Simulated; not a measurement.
# O4TbBi2Br, LDA: a self-consistent calculation at fixed positions

Program: an electronic-structure code (development build), plane waves with its own PAW datasets. The cell is a known structure type with other elements put in, then strained and with its atoms displaced. It was generated, and needn't be a real material.

## Input

Lengths are in Å, energies in eV and positions fractional. Keys for the starting density, mixing and convergence are left out.

```yaml
crystal:
  lattice:
    - [3.832416, 0.023701, -0.006556]
    - [0.023701, 3.851541, -0.030481]
    - [-0.016037, -0.074562, 9.310192]
  atoms:
    - { symbol: O, position: [0.510364, 0.992517, 0.852023] }
    - { symbol: O, position: [0.982482, 0.505368, 0.857072] }
    - { symbol: O, position: [0.487859, 0.996469, 0.147671] }
    - { symbol: O, position: [0.988059, 0.506763, 0.146065] }
    - { symbol: Tb, position: [0.003815, 0.010406, 0.999282] }
    - { symbol: Bi, position: [0.510686, 0.488664, 0.735462] }
    - { symbol: Bi, position: [0.499352, 0.504158, 0.261651] }
    - { symbol: Br, position: [0.988402, 0.990672, 0.501527] }
kpoints:
  mp_grid: { grid: [5, 5, 2], shift: [0.5, 0.5, 0.5] }
magnetization:
  spin_polarized: false
scf:
  occupations: { method: fermi_dirac }
  lower_state_search: "off"
hamiltonian:
  pseudopotentials: { kind: paw }
  xc: lda
basis:
  ecutwfc: 420
```

## Result

- Free energy: -38820.8059 eV per cell, -4852.6007 eV per atom (its zero depends on the PAW datasets)
- Energy extrapolated to zero smearing: -38820.3802 eV per cell
- Valence electrons: 80
- k-points at the start of the run: 25
- Spin: not polarised

Electrons near each atom are the smooth valence density's integral over a sphere (radii in Å: O 0.95, Tb 1.40, Bi 1.40, Br 1.40). The spheres may overlap, only waves up to 11 Å⁻¹ are summed, and the values aren't ionic charges.

| Atom | Electrons |
|---|---|
| O 1 | 5.68 |
| O 2 | 5.68 |
| O 3 | 5.68 |
| O 4 | 5.69 |
| Tb 5 | 16.99 |
| Bi 6 | 12.80 |
| Bi 7 | 12.82 |
| Br 8 | 6.03 |

Long-wave Fourier components of the smooth valence density, as its integral over the cell times exp(-iG·r), in electrons:

| h k l | d, Å | Re | Im |
|---|---|---|---|
| 0 0 1 | 9.309 | 23.3 | 0.06 |
| 0 0 2 | 4.655 | -7.43 | -0.30 |
| 0 1 0 | 3.851 | -1.58 | -0.35 |
| 1 0 0 | 3.832 | -1.58 | 1.45 |
| 0 1 -1 | 3.579 | 9.95 | -0.79 |
| 1 0 -1 | 3.548 | 12.4 | -0.14 |
| 1 0 1 | 3.540 | 9.76 | -0.05 |
| 0 1 1 | 3.539 | 11.6 | -0.40 |
| 0 0 3 | 3.103 | -4.13 | 0.59 |
| 0 1 -2 | 2.990 | 29.7 | -0.68 |
| 1 0 -2 | 2.963 | 30.6 | -1.05 |
| 1 0 2 | 2.954 | 29.2 | -0.35 |
| 0 1 2 | 2.944 | 28.8 | -0.15 |
| 1 1 0 | 2.733 | 10.3 | -1.57 |

This state isn't known to be the ground state.
